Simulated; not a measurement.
# Th2Rh4, BLYP: a self-consistent calculation at fixed positions

Program: an electronic-structure code (development build), plane waves with its own PAW datasets. The cell is a known structure type with other elements put in, at an estimated volume. It was generated, and needn't be a real material.

## Input

Lengths are in Å, energies in eV and positions fractional. Keys for the starting density, mixing and convergence are left out.

```yaml
crystal:
  lattice:
    - [0.0, 3.89559706, 3.89559706]
    - [3.89559706, 0.0, 3.89559706]
    - [3.89559706, 3.89559706, 0.0]
  atoms:
    - { symbol: Th, position: [0.0, 0.0, 0.0] }
    - { symbol: Th, position: [0.25, 0.25, 0.25] }
    - { symbol: Rh, position: [0.625, 0.625, 0.625] }
    - { symbol: Rh, position: [0.125, 0.625, 0.625] }
    - { symbol: Rh, position: [0.625, 0.625, 0.125] }
    - { symbol: Rh, position: [0.625, 0.125, 0.625] }
kpoints:
  mp_grid: { grid: [4, 4, 4], shift: [0.0, 0.0, 0.0] }
magnetization:
  spin_polarized: false
scf:
  occupations: { method: fermi_dirac, width: 0.023 }
  lower_state_search: "off"
hamiltonian:
  pseudopotentials: { kind: paw }
  xc: blyp
basis:
  ecutwfc: 420
```

## Result

- Free energy: -52203.8072 eV per cell, -8700.6345 eV per atom (its zero depends on the PAW datasets)
- Energy extrapolated to zero smearing: -52203.8023 eV per cell
- Valence electrons: 92
- k-points at the start of the run: 8
- Spin: not polarised

Electrons near each atom are the smooth valence density's integral over a sphere (radii in Å: Th 1.40, Rh 1.40). The spheres may overlap, only waves up to 11 Å⁻¹ are summed, and the values aren't ionic charges.

| Atom | Electrons |
|---|---|
| Th 1 | 8.64 |
| Th 2 | 8.64 |
| Rh 3 | 16.31 |
| Rh 4 | 16.31 |
| Rh 5 | 16.31 |
| Rh 6 | 16.31 |

Long-wave Fourier components of the smooth valence density, as the integral over the cell of the density times exp(-iG·r), in electrons:

| h k l | d, Å | Re | Im |
|---|---|---|---|
| 0 1 0 | 4.498 | -12.5 | 12.5 |
| 1 0 0 | 4.498 | -12.5 | 12.5 |
| 0 0 1 | 4.498 | -12.5 | 12.5 |
| 1 1 1 | 4.498 | -12.5 | -12.5 |
| 1 -1 0 | 2.755 | 6.20 | 0.00 |
| 0 1 -1 | 2.755 | 6.20 | 0.00 |
| 1 0 -1 | 2.755 | 6.20 | 0.00 |
| 1 2 1 | 2.755 | 6.20 | 0.00 |
| 2 1 1 | 2.755 | 6.20 | 0.00 |
| 1 1 2 | 2.755 | 6.20 | 0.00 |
| 0 2 1 | 2.349 | 13.9 | 13.9 |
| 2 0 1 | 2.349 | 13.9 | 13.9 |
| 1 1 -1 | 2.349 | 13.9 | -13.9 |
| 1 2 0 | 2.349 | 13.9 | 13.9 |

This state isn't known to be the ground state.
